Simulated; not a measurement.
# Ge2Lu2Au2, a composed functional: a self-consistent calculation at fixed positions

Program: an electronic-structure code (development build), plane waves with its own PAW datasets. The cell is strained, with displaced atoms. It was generated, and needn't be a real material.

## Input

Lengths are in Å, energies in eV and positions fractional. Keys for the starting density, mixing and convergence are left out.

```yaml
crystal:
  lattice:
    - [4.25265, 0.023442, 0.04389]
    - [-2.106024, 3.768924, 0.015123]
    - [0.071326, 0.069557, 6.944558]
  atoms:
    - { symbol: Ge, position: [0.259996, 0.672071, 0.284882] }
    - { symbol: Ge, position: [0.637803, 0.304812, 0.759336] }
    - { symbol: Lu, position: [0.047699, 0.95275, 0.962346] }
    - { symbol: Lu, position: [0.917458, 0.942889, 0.536475] }
    - { symbol: Au, position: [0.329192, 0.700653, 0.692403] }
    - { symbol: Au, position: [0.613297, 0.309528, 0.210406] }
kpoints:
  mp_grid: { grid: [5, 5, 3], shift: [0.0, 0.5, 0.5] }
magnetization:
  spin_polarized: false
scf:
  occupations: { method: fermi_dirac, width: 0.0103 }
  lower_state_search: "off"
hamiltonian:
  pseudopotentials: { kind: paw }
  xc: { exchange: r2scan, correlation: pbe }
basis:
  ecutwfc: 500
```

## Result

- Free energy: -64412.8045 eV per cell, -10735.4674 eV per atom (its zero depends on the PAW datasets)
- Energy extrapolated to zero smearing: -64412.8040 eV per cell
- Valence electrons: 116
- k-points at the start of the run: 38
- Spin: not polarised

Electrons near each atom are the smooth valence density's integral over a sphere (radii in Å: Ge 1.40, Lu 1.40, Au 1.40). The spheres may overlap, only waves up to 11 Å⁻¹ are summed, and the values aren't ionic charges.

| Atom | Electrons |
|---|---|
| Ge 1 | 13.27 |
| Ge 2 | 13.55 |
| Lu 3 | 23.05 |
| Lu 4 | 23.22 |
| Au 5 | 18.44 |
| Au 6 | 18.11 |

Long-wave Fourier components of the smooth valence density, as the integral over the cell of the density times exp(-iG·r), in electrons:

| h k l | d, Å | Re | Im |
|---|---|---|---|
| 0 0 1 | 6.942 | -3.93 | 10.2 |
| 0 1 0 | 3.780 | 18.4 | 12.1 |
| 1 0 0 | 3.723 | 10.2 | -1.79 |
| 1 -1 0 | 3.689 | 6.08 | -14.6 |
| 0 0 2 | 3.471 | -8.11 | -9.05 |
| 0 1 1 | 3.348 | -5.76 | -0.78 |
| 1 0 1 | 3.319 | 0.85 | 0.00 |
| 0 1 -1 | 3.293 | 8.32 | -20.9 |
| 1 -1 1 | 3.269 | -3.44 | -13.6 |
| 1 -1 -1 | 3.247 | 4.98 | -27.3 |
| 1 0 -1 | 3.244 | 1.17 | -10.5 |
| 0 1 2 | 2.582 | 38.5 | 13.2 |
| 1 0 2 | 2.574 | 47.5 | 11.6 |
| 1 -1 2 | 2.538 | 48.3 | 2.17 |

This state isn't known to be the ground state.
